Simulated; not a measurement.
# NaMnV2F11, BLYP: a self-consistent calculation at fixed positions

Program: an electronic-structure code (development build), plane waves with its own PAW datasets. The cell is a known structure type with other elements put in, at an estimated volume. It was generated, and needn't be a real material.

## Input

Lengths are in Å, energies in eV and positions fractional. Keys for the starting density, mixing and convergence are left out.

```yaml
crystal:
  lattice:
    - [4.52501359, 3.35482925, 0.0]
    - [4.52501359, -3.35482925, 0.0]
    - [3.42281668, 0.0, -6.93773702]
  atoms:
    - { symbol: Na, position: [0.0, 0.0, 0.0] }
    - { symbol: Mn, position: [0.0, 0.0, 0.5] }
    - { symbol: V, position: [0.5049, 0.5049, 0.76426] }
    - { symbol: V, position: [0.4951, 0.4951, 0.23574] }
    - { symbol: F, position: [0.5, 0.5, 0.5] }
    - { symbol: F, position: [0.3292, 0.6708, 0.0] }
    - { symbol: F, position: [0.6708, 0.3292, 0.0] }
    - { symbol: F, position: [0.2479, 0.2479, 0.3506] }
    - { symbol: F, position: [0.7521, 0.7521, 0.6494] }
    - { symbol: F, position: [0.2668, 0.2668, 0.8905] }
    - { symbol: F, position: [0.7332, 0.7332, 0.1095] }
    - { symbol: F, position: [0.222, 0.8088, 0.6876] }
    - { symbol: F, position: [0.1912, 0.778, 0.3124] }
    - { symbol: F, position: [0.778, 0.1912, 0.3124] }
    - { symbol: F, position: [0.8088, 0.222, 0.6876] }
kpoints:
  mp_grid: { grid: [4, 4, 3], shift: [0.5, 0.5, 0.5] }
magnetization:
  spin_polarized: false
scf:
  occupations: { method: fermi_dirac }
  lower_state_search: "off"
hamiltonian:
  pseudopotentials: { kind: paw }
  xc: blyp
basis:
  ecutwfc: 420
```

## Result

- Free energy: -20160.6337 eV per cell, -1344.0422 eV per atom (its zero depends on the PAW datasets)
- Energy extrapolated to zero smearing: -20160.3567 eV per cell
- Valence electrons: 127
- k-points at the start of the run: 16
- Spin: not polarised

Electrons near each atom are the smooth valence density's integral over a sphere (radii in Å: Na 1.40, Mn 1.40, V 1.40, F 0.96). The spheres may overlap, only waves up to 11 Å⁻¹ are summed, and the values aren't ionic charges.

| Atom | Electrons |
|---|---|
| Na 1 | 8.44 |
| Mn 2 | 14.36 |
| V 3 | 12.20 |
| V 4 | 12.20 |
| F 5 | 6.68 |
| F 6 | 6.67 |
| F 7 | 6.67 |
| F 8 | 6.67 |
| F 9 | 6.67 |
| F 10 | 6.65 |
| F 11 | 6.65 |
| F 12 | 6.66 |
| F 13 | 6.66 |
| F 14 | 6.66 |
| F 15 | 6.66 |

Long-wave Fourier components of the smooth valence density, as its integral over the cell times exp(-iG·r), in electrons:

| h k l | d, Å | Re | Im |
|---|---|---|---|
| 0 0 1 | 6.938 | -4.32 | 0.00 |
| 0 1 0 | 5.171 | -7.42 | 0.00 |
| 1 0 0 | 5.171 | -7.42 | 0.00 |
| 0 1 1 | 4.853 | -12.3 | 0.00 |
| 1 0 1 | 4.853 | -12.3 | 0.00 |
| 1 1 1 | 4.469 | -4.39 | 0.00 |
| 1 1 0 | 4.058 | 56.1 | 0.00 |
| 0 1 -1 | 3.679 | -6.96 | 0.00 |
| 1 0 -1 | 3.679 | -6.96 | 0.00 |
| 1 1 2 | 3.514 | -1.79 | 0.00 |
| 0 0 2 | 3.469 | 0.47 | 0.00 |
| 1 -1 0 | 3.355 | 37.8 | 0.00 |
| 0 1 2 | 3.351 | 40.5 | 0.00 |
| 1 0 2 | 3.351 | 40.5 | 0.00 |

This state isn't known to be the ground state.
